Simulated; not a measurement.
# Sc4Se4Mn2, PBE: a self-consistent calculation at fixed positions

Program: an electronic-structure code (development build), plane waves with its own PAW datasets. The cell is a known structure type with other elements put in, at an estimated volume. It was generated, and needn't be a real material.

## Input

Lengths are in Å, energies in eV and positions fractional. Keys for the starting density, mixing and convergence are left out.

```yaml
crystal:
  lattice:
    - [0.0, 0.0, 5.866681]
    - [6.528049, 0.0, 0.0]
    - [3.264024, 6.009248, -2.93334]
  atoms:
    - { symbol: Sc, position: [0.14639, 0.19291, 0.29278] }
    - { symbol: Sc, position: [0.85361, 0.80709, 0.70722] }
    - { symbol: Sc, position: [0.35361, 0.48569, 0.70722] }
    - { symbol: Sc, position: [0.64639, 0.51431, 0.29278] }
    - { symbol: Se, position: [0.89408, 0.30419, 0.78816] }
    - { symbol: Se, position: [0.10592, 0.69581, 0.21184] }
    - { symbol: Se, position: [0.60592, 0.09235, 0.21184] }
    - { symbol: Se, position: [0.39408, 0.90765, 0.78816] }
    - { symbol: Mn, position: [0.25, 0.0, 0.0] }
    - { symbol: Mn, position: [0.75, 0.0, 0.0] }
kpoints:
  mp_grid: { grid: [4, 3, 3], shift: [0.5, 0.0, 0.5] }
magnetization:
  spin_polarized: false
scf:
  occupations: { method: fermi_dirac, width: 0.0109 }
  lower_state_search: "off"
hamiltonian:
  pseudopotentials: { kind: paw }
  xc: pbe
basis:
  ecutwfc: 420
```

## Result

- Free energy: -38221.6537 eV per cell, -3822.1654 eV per atom (its zero depends on the PAW datasets)
- Energy extrapolated to zero smearing: -38221.6493 eV per cell
- Valence electrons: 138
- k-points at the start of the run: 12
- Spin: not polarised

Electrons near each atom are the smooth valence density's integral over a sphere (radii in Å: Sc 1.40, Se 1.40, Mn 1.40). The spheres may overlap, only waves up to 11 Å⁻¹ are summed, and the values aren't ionic charges.

| Atom | Electrons |
|---|---|
| Sc 1 | 9.32 |
| Sc 2 | 9.32 |
| Sc 3 | 9.32 |
| Sc 4 | 9.32 |
| Se 5 | 15.16 |
| Se 6 | 15.16 |
| Se 7 | 15.16 |
| Se 8 | 15.16 |
| Mn 9 | 14.93 |
| Mn 10 | 14.93 |

Long-wave Fourier components of the smooth valence density, as its integral over the cell times exp(-iG·r), in electrons:

| h k l | d, Å | Re | Im |
|---|---|---|---|
| 0 0 1 | 6.009 | 31.0 | 0.00 |
| 0 1 0 | 5.737 | 29.4 | 0.00 |
| 0 1 1 | 5.737 | 29.4 | 0.00 |
| 1 -1 0 | 3.531 | -20.8 | 0.00 |
| 1 1 1 | 3.531 | 20.8 | 0.00 |
| 1 1 -1 | 3.531 | -20.8 | 0.00 |
| 1 -1 -2 | 3.531 | 20.8 | 0.00 |
| 0 1 2 | 3.414 | 30.0 | 0.00 |
| 0 1 -1 | 3.414 | 30.0 | 0.00 |
| 0 2 1 | 3.264 | -26.0 | 0.00 |
| 0 0 2 | 3.005 | -39.4 | 0.00 |
| 2 0 -1 | 2.933 | 46.6 | 0.00 |
| 0 2 0 | 2.868 | 15.0 | 0.00 |
| 0 2 2 | 2.868 | 15.0 | 0.00 |

This state isn't known to be the ground state.
